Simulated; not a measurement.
# S2PtRb2, PBEsol: a self-consistent calculation at fixed positions

Program: an electronic-structure code (development build), plane waves with its own PAW datasets. The cell matches entry 1534324 of the Crystallography Open Database, at 0.984 times its volume per atom.

## Input

Lengths are in Å, energies in eV and positions fractional. Keys for the starting density, mixing and convergence are left out.

```yaml
crystal:
  lattice:
    - [0.0, 0.0, 3.619852]
    - [4.907684, -3.644713, 1.809926]
    - [4.907684, 3.644713, -1.809926]
  atoms:
    - { symbol: S, position: [0.705, 0.795, 0.205] }
    - { symbol: S, position: [0.295, 0.205, 0.795] }
    - { symbol: Pt, position: [0.0, 0.0, 0.0] }
    - { symbol: Rb, position: [0.5, 0.685, 0.685] }
    - { symbol: Rb, position: [0.5, 0.315, 0.315] }
kpoints:
  mp_grid: { grid: [6, 3, 3], shift: [0.5, 0.0, 0.0] }
magnetization:
  spin_polarized: false
scf:
  occupations: { method: cold, width: 0.034 }
  lower_state_search: "off"
hamiltonian:
  pseudopotentials: { kind: paw }
  xc: pbesol
basis:
  ecutwfc: 420
```

## Result

- Free energy: -20592.3134 eV per cell, -4118.4627 eV per atom (its zero depends on the PAW datasets)
- Energy extrapolated to zero smearing: -20592.3134 eV per cell
- Valence electrons: 48
- k-points at the start of the run: 18
- Spin: not polarised

Electrons near each atom are the smooth valence density's integral over a sphere (radii in Å: S 1.32, Pt 1.40, Rb 1.40). The spheres may overlap, only waves up to 11 Å⁻¹ are summed, and the values aren't ionic charges.

| Atom | Electrons |
|---|---|
| S 1 | 5.46 |
| S 2 | 5.46 |
| Pt 3 | 17.21 |
| Rb 4 | 7.47 |
| Rb 5 | 7.47 |

Long-wave Fourier components of the smooth valence density, as its integral over the cell times exp(-iG·r), in electrons:

| h k l | d, Å | Re | Im |
|---|---|---|---|
| 0 0 1 | 5.852 | 12.8 | 0.00 |
| 0 1 0 | 5.852 | 12.8 | 0.00 |
| 0 1 1 | 4.908 | 14.9 | 0.00 |
| 0 1 -1 | 3.645 | 17.0 | 0.00 |
| 1 0 -1 | 3.396 | 9.40 | 0.00 |
| 1 1 0 | 3.396 | 9.40 | 0.00 |
| 1 0 0 | 3.242 | 0.92 | 0.00 |
| 1 1 -1 | 3.242 | 0.92 | 0.00 |
| 0 1 2 | 2.985 | 19.8 | 0.00 |
| 0 2 1 | 2.985 | 19.8 | 0.00 |
| 0 0 2 | 2.926 | 0.81 | 0.00 |
| 0 2 0 | 2.926 | 0.81 | 0.00 |
| 1 0 -2 | 2.705 | 13.6 | 0.00 |
| 1 1 1 | 2.705 | 13.6 | 0.00 |

This state isn't known to be the ground state.
